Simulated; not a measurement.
# Cl6Dy2, PBE: a self-consistent calculation at fixed positions

Program: an electronic-structure code (development build), plane waves with its own PAW datasets. The cell is disordered. It was generated, and needn't be a real material.

## Input

Lengths are in Å, energies in eV and positions fractional. Keys for the starting density, mixing and convergence are left out.

```yaml
crystal:
  lattice:
    - [5.568187, 0.287153, 0.466673]
    - [0.606498, 5.543931, -0.906789]
    - [0.100293, -0.182436, 6.546196]
  atoms:
    - { symbol: Cl, position: [0.917535, 0.40039, 0.749577] }
    - { symbol: Cl, position: [0.335592, 0.491124, 0.794755] }
    - { symbol: Cl, position: [0.186373, 0.24588, 0.422141] }
    - { symbol: Cl, position: [0.638235, 0.135547, 0.573644] }
    - { symbol: Cl, position: [0.620293, 0.76287, 0.939316] }
    - { symbol: Cl, position: [0.492928, 0.728042, 0.529349] }
    - { symbol: Dy, position: [0.633143, 0.294282, 0.137445] }
    - { symbol: Dy, position: [0.04353, 0.740716, 0.270524] }
kpoints:
  mp_grid: { grid: [4, 4, 3], shift: [0.5, 0.5, 0.0] }
magnetization:
  spin_polarized: false
scf:
  occupations: { method: fermi_dirac }
  lower_state_search: "off"
hamiltonian:
  pseudopotentials: { kind: paw }
  xc: pbe
basis:
  ecutwfc: 420
```

## Result

- Free energy: -27685.5745 eV per cell, -3460.6968 eV per atom (its zero depends on the PAW datasets)
- Energy extrapolated to zero smearing: -27684.7203 eV per cell
- Valence electrons: 82
- k-points at the start of the run: 24
- Spin: not polarised

Electrons near each atom are the smooth valence density's integral over a sphere (radii in Å: Cl 1.28, Dy 1.40). The spheres may overlap, only waves up to 11 Å⁻¹ are summed, and the values aren't ionic charges.

| Atom | Electrons |
|---|---|
| Cl 1 | 6.23 |
| Cl 2 | 6.23 |
| Cl 3 | 6.23 |
| Cl 4 | 6.19 |
| Cl 5 | 6.23 |
| Cl 6 | 6.20 |
| Dy 7 | 17.73 |
| Dy 8 | 17.72 |

Long-wave Fourier components of the smooth valence density, as the integral over the cell of the density times exp(-iG·r), in electrons:

| h k l | d, Å | Re | Im |
|---|---|---|---|
| 0 0 1 | 6.383 | -0.31 | -15.5 |
| 1 0 0 | 5.492 | -4.54 | 8.59 |
| 0 1 0 | 5.475 | -12.2 | -1.68 |
| 0 1 -1 | 4.648 | -10.2 | -0.47 |
| 1 0 1 | 4.453 | -5.67 | 1.38 |
| 1 1 0 | 4.245 | 10.6 | 16.2 |
| 1 0 -1 | 3.923 | -7.56 | 19.3 |
| 0 1 1 | 3.792 | -2.09 | -6.89 |
| 1 1 -1 | 3.635 | -10.4 | 14.1 |
| 1 -1 0 | 3.591 | -11.1 | -11.8 |
| 1 -1 1 | 3.467 | -28.3 | -2.05 |
| 1 1 1 | 3.442 | 24.6 | -8.56 |
| 0 0 2 | 3.191 | -11.1 | -5.95 |
| 0 1 -2 | 3.039 | 23.8 | -5.81 |

This state isn't known to be the ground state. Spin polarisation was switched off, and a magnetic state may lie much lower.
